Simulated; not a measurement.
# Zr3Cd2, LDA with spin-orbit coupling: a self-consistent calculation at fixed positions

Program: an electronic-structure code (development build), plane waves with its own PAW datasets. The cell matches entry 2106134 of the Crystallography Open Database, at 1.042 times its volume per atom.

## Input

Lengths are in Å, energies in eV and positions fractional. Keys for the starting density, mixing and convergence are left out.

```yaml
crystal:
  lattice:
    - [7.967823, 0.0, 0.0]
    - [0.0, 6.609441, 0.0]
    - [0.0, 0.0, 5.372705]
  atoms:
    - { symbol: Zr, position: [0.5, 0.0, 0.0] }
    - { symbol: Cd, position: [0.5, 0.5, 0.5] }
    - { symbol: Zr, position: [0.0, 0.0, 0.5] }
    - { symbol: Cd, position: [0.5, 0.0, 0.5] }
    - { symbol: Zr, position: [0.0, 0.0, 0.0] }
kpoints:
  mp_grid: { grid: [3, 3, 4], shift: [0.0, 0.5, 0.5] }
magnetization:
  noncollinear: true
  spin_orbit: true
scf:
  occupations: { method: fermi_dirac, width: 0.0107 }
hamiltonian:
  pseudopotentials: { kind: paw_fr }
  xc: lda
basis:
  ecutwfc: 420
```

## Result

- Free energy: -28463.3671 eV per cell, -5692.6734 eV per atom (its zero depends on the PAW datasets)
- Energy extrapolated to zero smearing: -28463.3645 eV per cell
- Valence electrons: 76
- k-points at the start of the run: 8
- Spin: spinor wavefunctions, with every site's spin moment under 0.01 μB

Electrons near each atom are the smooth valence density's integral over a sphere (radii in Å: Zr 1.40, Cd 1.40). The spheres may overlap, only waves up to 11 Å⁻¹ are summed, and the values aren't ionic charges.

| Atom | Electrons |
|---|---|
| Zr 1 | 9.82 |
| Cd 2 | 18.53 |
| Zr 3 | 10.03 |
| Cd 4 | 18.86 |
| Zr 5 | 10.01 |

Long-wave Fourier components of the smooth valence density, as its integral over the cell times exp(-iG·r), in electrons:

| h k l | d, Å | Re | Im |
|---|---|---|---|
| 1 0 0 | 7.968 | -26.9 | 0.00 |
| 0 1 0 | 6.609 | 30.3 | 0.00 |
| 0 0 1 | 5.373 | -25.7 | 0.00 |
| 1 1 0 | 5.087 | 9.08 | 0.00 |
| 1 -1 0 | 5.087 | 9.08 | 0.00 |
| 1 0 1 | 4.455 | 24.8 | 0.00 |
| 1 0 -1 | 4.455 | 24.8 | 0.00 |
| 0 1 1 | 4.169 | 7.82 | 0.00 |
| 0 1 -1 | 4.169 | 7.82 | 0.00 |
| 2 0 0 | 3.984 | 54.2 | 0.00 |
| 1 1 1 | 3.694 | -7.08 | 0.00 |
| 1 1 -1 | 3.694 | -7.08 | 0.00 |
| 1 -1 1 | 3.694 | -7.08 | 0.00 |
| 1 -1 -1 | 3.694 | -7.08 | 0.00 |

A later search on this cell and these settings reached a state 6.1 meV per atom lower, so the state above isn't the ground state.
